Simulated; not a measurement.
# Cu2Te2, r2SCAN +U: a self-consistent calculation at fixed positions

Program: an electronic-structure code (development build), plane waves with its own PAW datasets. The cell is a slab in vacuum. It was generated, and needn't be a real material.

## Input

Lengths are in Å, energies in eV and positions fractional. Keys for the starting density, mixing and convergence are left out.

```yaml
crystal:
  lattice:
    - [5.047944, 0.0, 0.0]
    - [-0.022237, 6.812158, 0.0]
    - [0.0, 0.0, 18.30477163]
  atoms:
    - { symbol: Cu, position: [0.595442, 0.442605, 0.46821605], spin: 1.0 }
    - { symbol: Cu, position: [0.097547, 0.553841, 0.4643598], spin: 1.0 }
    - { symbol: Te, position: [0.271497, 0.228263, 0.53564021] }
    - { symbol: Te, position: [0.788282, 0.771934, 0.5302081] }
kpoints:
  mp_grid: { grid: [4, 3, 1], shift: [0.0, 0.5, 0.0] }
magnetization:
  spin_polarized: true
scf:
  occupations: { method: cold, width: 0.026 }
hamiltonian:
  pseudopotentials: { kind: paw }
  xc: r2scan
  hubbard:
    projectors: all-electron-ortho-atomic
    sites: [{ species: Cu, l: d, u_eff: 6.61 }]
efield:
  axis: 3
  dipole_correction: true
basis:
  ecutwfc: 500
```

## Result

- Free energy: -27248.0935 eV per cell, -6812.0234 eV per atom (its zero depends on the PAW datasets)
- Energy extrapolated to zero smearing: -27248.0936 eV per cell
- Valence electrons: 70
- k-points at the start of the run: 7
- Spin: collinear
- Total spin moment of the cell: about 0.3 μB

Electrons near each atom are the smooth valence density's integral over a sphere (radii in Å: Cu 1.40, Te 1.40). The spheres may overlap, only waves up to 11 Å⁻¹ are summed, and the values aren't ionic charges. The spin moments are the program's own, from other spheres that don't overlap.

| Atom | Electrons | Spin moment, μB |
|---|---|---|
| Cu 1 | 18.33 | 0.01 |
| Cu 2 | 18.35 | 0.01 |
| Te 3 | 13.94 | 0.04 |
| Te 4 | 13.95 | 0.09 |

Long-wave Fourier components of the smooth valence density, as its integral over the cell times exp(-iG·r), in electrons:

| h k l | d, Å | Re | Im |
|---|---|---|---|
| 0 0 1 | 18.305 | -67.6 | -1.42 |
| 0 0 2 | 9.152 | 60.8 | 3.06 |
| 0 1 0 | 6.812 | -29.7 | -0.37 |
| 0 1 1 | 6.384 | 29.4 | 7.99 |
| 0 1 -1 | 6.384 | 28.3 | -7.40 |
| 0 0 3 | 6.102 | -50.7 | -4.98 |
| 0 1 2 | 5.465 | -27.3 | -14.8 |
| 0 1 -2 | 5.465 | -25.5 | 14.6 |
| 1 0 0 | 5.048 | 1.21 | -0.42 |
| 1 0 1 | 4.866 | -0.91 | 0.16 |
| 1 0 -1 | 4.866 | -1.31 | 0.38 |
| 0 0 4 | 4.576 | 38.9 | 7.04 |
| 0 1 3 | 4.545 | 23.8 | 20.3 |
| 0 1 -3 | 4.545 | 21.5 | -20.6 |

This state isn't known to be the ground state.
